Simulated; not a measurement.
# N2Er6In2, PBE: a self-consistent calculation at fixed positions

Program: an electronic-structure code (development build), plane waves with its own PAW datasets. The cell matches entry 1533901 of the Crystallography Open Database, at 1.041 times its volume per atom.

## Input

Lengths are in Å, energies in eV and positions fractional. Keys for the starting density, mixing and convergence are left out.

```yaml
crystal:
  lattice:
    - [4.80034876, 0.0, 4.80034876]
    - [0.0, 4.80034876, 0.0]
    - [4.80034876, 0.0, -4.80034876]
  atoms:
    - { symbol: "N", position: [0.0, 0.5, 0.5] }
    - { symbol: "N", position: [0.5, 0.5, 0.0] }
    - { symbol: Er, position: [0.25, 0.5, 0.25] }
    - { symbol: Er, position: [0.75, 0.5, 0.75] }
    - { symbol: Er, position: [0.25, 0.5, 0.75] }
    - { symbol: Er, position: [0.75, 0.5, 0.25] }
    - { symbol: Er, position: [0.0, 0.0, 0.5] }
    - { symbol: Er, position: [0.5, 0.0, 0.0] }
    - { symbol: In, position: [0.0, 0.0, 0.0] }
    - { symbol: In, position: [0.5, 0.0, 0.5] }
kpoints:
  mp_grid: { grid: [3, 4, 3], shift: [0.5, 0.5, 0.5] }
magnetization:
  spin_polarized: true
scf:
  occupations: { method: fermi_dirac }
hamiltonian:
  pseudopotentials: { kind: paw }
  xc: pbe
basis:
  ecutwfc: 420
```

## Result

- Free energy: -84496.5757 eV per cell, -8449.6576 eV per atom (its zero depends on the PAW datasets)
- Energy extrapolated to zero smearing: -84496.2341 eV per cell
- Valence electrons: 168
- k-points at the start of the run: 18 (the crystal's symmetry wasn't imposed)
- Spin: collinear
- Total spin moment of the cell: about 15.9 μB

Electrons near each atom are the smooth valence density's integral over a sphere (radii in Å: N 1.02, Er 1.40, In 1.40). The spheres may overlap, only waves up to 11 Å⁻¹ are summed, and the values aren't ionic charges. The spin moments are the program's own, from other spheres that don't overlap.

| Atom | Electrons | Spin moment, μB |
|---|---|---|
| N 1 | 4.86 | 0.02 |
| N 2 | 4.86 | 0.02 |
| Er 3 | 19.99 | 2.58 |
| Er 4 | 19.99 | 2.58 |
| Er 5 | 19.99 | 2.58 |
| Er 6 | 19.99 | 2.58 |
| Er 7 | 19.99 | 2.58 |
| Er 8 | 19.99 | 2.58 |
| In 9 | 11.56 | 0.02 |
| In 10 | 11.56 | 0.02 |

Long-wave Fourier components of the smooth valence density, as its integral over the cell times exp(-iG·r), in electrons:

| h k l | d, Å | Re | Im |
|---|---|---|---|
| 0 1 0 | 4.800 | -24.4 | 0.00 |
| 1 0 1 | 4.800 | -24.4 | 0.00 |
| 1 0 -1 | 4.800 | -24.4 | 0.00 |
| 0 0 2 | 3.394 | -6.66 | 0.00 |
| 1 1 1 | 3.394 | -6.67 | 0.00 |
| 1 1 -1 | 3.394 | -6.67 | 0.00 |
| 1 -1 1 | 3.394 | -6.67 | 0.00 |
| 1 -1 -1 | 3.394 | -6.67 | 0.00 |
| 2 0 0 | 3.394 | -6.65 | 0.00 |
| 0 1 2 | 2.772 | 89.6 | 0.00 |
| 0 1 -2 | 2.772 | 89.6 | 0.00 |
| 2 1 0 | 2.772 | 89.6 | 0.00 |
| 2 -1 0 | 2.772 | 89.6 | 0.00 |
| 0 2 0 | 2.400 | 91.1 | 0.00 |

This state isn't known to be the ground state. An open f shell has many self-consistent states, and a run often ends in a higher one.
